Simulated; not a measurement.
# Ge4Pd4, a composed functional: a self-consistent calculation at fixed positions

Program: an electronic-structure code (development build), plane waves with its own PAW datasets. The cell matches entry 1541126 of the Crystallography Open Database, at 1.034 times its volume per atom.

## Input

Lengths are in Å, energies in eV and positions fractional. Keys for the starting density, mixing and convergence are left out.

```yaml
crystal:
  lattice:
    - [5.846306, 0.0, 0.0]
    - [0.0, 3.519715, 0.0]
    - [0.0, 0.0, 6.328611]
  atoms:
    - { symbol: Ge, position: [0.19, 0.25, 0.575] }
    - { symbol: Ge, position: [0.31, 0.75, 0.075] }
    - { symbol: Ge, position: [0.69, 0.25, 0.925] }
    - { symbol: Ge, position: [0.81, 0.75, 0.425] }
    - { symbol: Pd, position: [0.005, 0.25, 0.188] }
    - { symbol: Pd, position: [0.495, 0.75, 0.688] }
    - { symbol: Pd, position: [0.505, 0.25, 0.312] }
    - { symbol: Pd, position: [0.995, 0.75, 0.812] }
kpoints:
  mp_grid: { grid: [2, 3, 2], shift: [0, 0, 0] }
magnetization:
  spin_polarized: false
scf:
  occupations: { method: fermi_dirac }
hamiltonian:
  pseudopotentials: { kind: paw }
  xc:
    exchange: pbe
    correlation: pbe
    exx: [{ coeff: 0.334, omega: 0.838 }, { coeff: 0.03 }]
basis:
  ecutwfc: 420
```

## Result

The hybrid ran on the mesh above. Its free energy and density were then corrected to a 3×5×3 mesh, by adding the change that a PBE run showed between the two meshes.

- Free energy: -45092.3196 eV per cell, -5636.5399 eV per atom (its zero depends on the PAW datasets)
- Valence electrons: 128
- k-points at the start of the run: 8
- Spin: not polarised

Electrons near each atom are the smooth valence density's integral over a sphere (radii in Å: Ge 1.40, Pd 1.40). The spheres may overlap, only waves up to 11 Å⁻¹ are summed, and the values aren't ionic charges.

| Atom | Electrons |
|---|---|
| Ge 1 | 12.96 |
| Ge 2 | 12.96 |
| Ge 3 | 12.96 |
| Ge 4 | 12.96 |
| Pd 5 | 17.55 |
| Pd 6 | 17.55 |
| Pd 7 | 17.55 |
| Pd 8 | 17.55 |

Long-wave Fourier components of the smooth valence density, as its integral over the cell times exp(-iG·r), in electrons:

| h k l | d, Å | Re | Im |
|---|---|---|---|
| 1 0 1 | 4.294 | 6.99 | 0.00 |
| 1 0 -1 | 4.294 | 6.99 | 0.00 |
| 0 0 2 | 3.164 | -11.3 | 0.00 |
| 0 1 1 | 3.076 | -26.3 | 0.00 |
| 0 1 -1 | 3.076 | 26.3 | 0.00 |
| 2 0 0 | 2.923 | 18.0 | 0.00 |
| 1 0 2 | 2.783 | -28.6 | 0.00 |
| 1 0 -2 | 2.783 | 28.6 | 0.00 |
| 1 1 1 | 2.722 | 29.5 | 0.00 |
| 1 1 -1 | 2.722 | 29.5 | 0.00 |
| 1 -1 1 | 2.722 | -29.5 | 0.00 |
| 1 -1 -1 | 2.722 | -29.5 | 0.00 |
| 2 0 1 | 2.654 | 8.72 | 0.00 |
| 2 0 -1 | 2.654 | -8.72 | 0.00 |

This state isn't known to be the ground state.
